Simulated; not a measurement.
# F4Co4Tl4, PBE: a self-consistent calculation at fixed positions

Program: an electronic-structure code (development build), plane waves with its own PAW datasets. The cell is a known structure type with other elements put in, at an estimated volume. It was generated, and needn't be a real material.

## Input

Lengths are in Å, energies in eV and positions fractional. Keys for the starting density, mixing and convergence are left out.

```yaml
crystal:
  lattice:
    - [6.516463, 0.0, 0.0]
    - [0.0, 3.93641, 0.0]
    - [0.0, 0.0, 7.504178]
  atoms:
    - { symbol: F, position: [0.025, 0.25, 0.82161] }
    - { symbol: F, position: [0.475, 0.75, 0.32161] }
    - { symbol: F, position: [0.525, 0.25, 0.67839] }
    - { symbol: F, position: [0.975, 0.75, 0.17839] }
    - { symbol: Co, position: [0.14461, 0.25, 0.4399] }
    - { symbol: Co, position: [0.35539, 0.75, 0.9399] }
    - { symbol: Co, position: [0.64461, 0.25, 0.0601] }
    - { symbol: Co, position: [0.85539, 0.75, 0.5601] }
    - { symbol: Tl, position: [0.2666, 0.25, 0.1243] }
    - { symbol: Tl, position: [0.2334, 0.75, 0.6243] }
    - { symbol: Tl, position: [0.7666, 0.25, 0.3757] }
    - { symbol: Tl, position: [0.7334, 0.75, 0.8757] }
kpoints:
  mp_grid: { grid: [3, 5, 3], shift: [0.5, 0.5, 0.0] }
magnetization:
  spin_polarized: false
scf:
  occupations: { method: fermi_dirac, width: 0.09 }
  lower_state_search: "off"
hamiltonian:
  pseudopotentials: { kind: paw }
  xc: pbe
basis:
  ecutwfc: 420
```

## Result

- Free energy: -69502.4833 eV per cell, -5791.8736 eV per atom (its zero depends on the PAW datasets)
- Energy extrapolated to zero smearing: -69502.2514 eV per cell
- Valence electrons: 148
- k-points at the start of the run: 12
- Spin: not polarised

Electrons near each atom are the smooth valence density's integral over a sphere (radii in Å: F 0.96, Co 1.39, Tl 1.40). The spheres may overlap, only waves up to 11 Å⁻¹ are summed, and the values aren't ionic charges.

| Atom | Electrons |
|---|---|
| F 1 | 6.59 |
| F 2 | 6.59 |
| F 3 | 6.59 |
| F 4 | 6.59 |
| Co 5 | 16.56 |
| Co 6 | 16.56 |
| Co 7 | 16.56 |
| Co 8 | 16.56 |
| Tl 9 | 11.46 |
| Tl 10 | 11.46 |
| Tl 11 | 11.46 |
| Tl 12 | 11.46 |

Long-wave Fourier components of the smooth valence density, as its integral over the cell times exp(-iG·r), in electrons:

| h k l | d, Å | Re | Im |
|---|---|---|---|
| 1 0 1 | 4.920 | -26.3 | 0.00 |
| 1 0 -1 | 4.920 | -26.3 | 0.00 |
| 0 0 2 | 3.752 | 25.7 | 0.00 |
| 0 1 1 | 3.486 | -21.0 | 0.00 |
| 0 1 -1 | 3.486 | 21.0 | 0.00 |
| 2 0 0 | 3.258 | -20.1 | 0.00 |
| 1 0 2 | 3.252 | 1.34 | 0.00 |
| 1 0 -2 | 3.252 | -1.34 | 0.00 |
| 1 1 1 | 3.074 | 15.9 | 0.00 |
| 1 1 -1 | 3.074 | 15.9 | 0.00 |
| 1 -1 1 | 3.074 | -15.9 | 0.00 |
| 1 -1 -1 | 3.074 | -15.9 | 0.00 |
| 2 0 1 | 2.989 | -7.97 | 0.00 |
| 2 0 -1 | 2.989 | 7.97 | 0.00 |

This state isn't known to be the ground state.
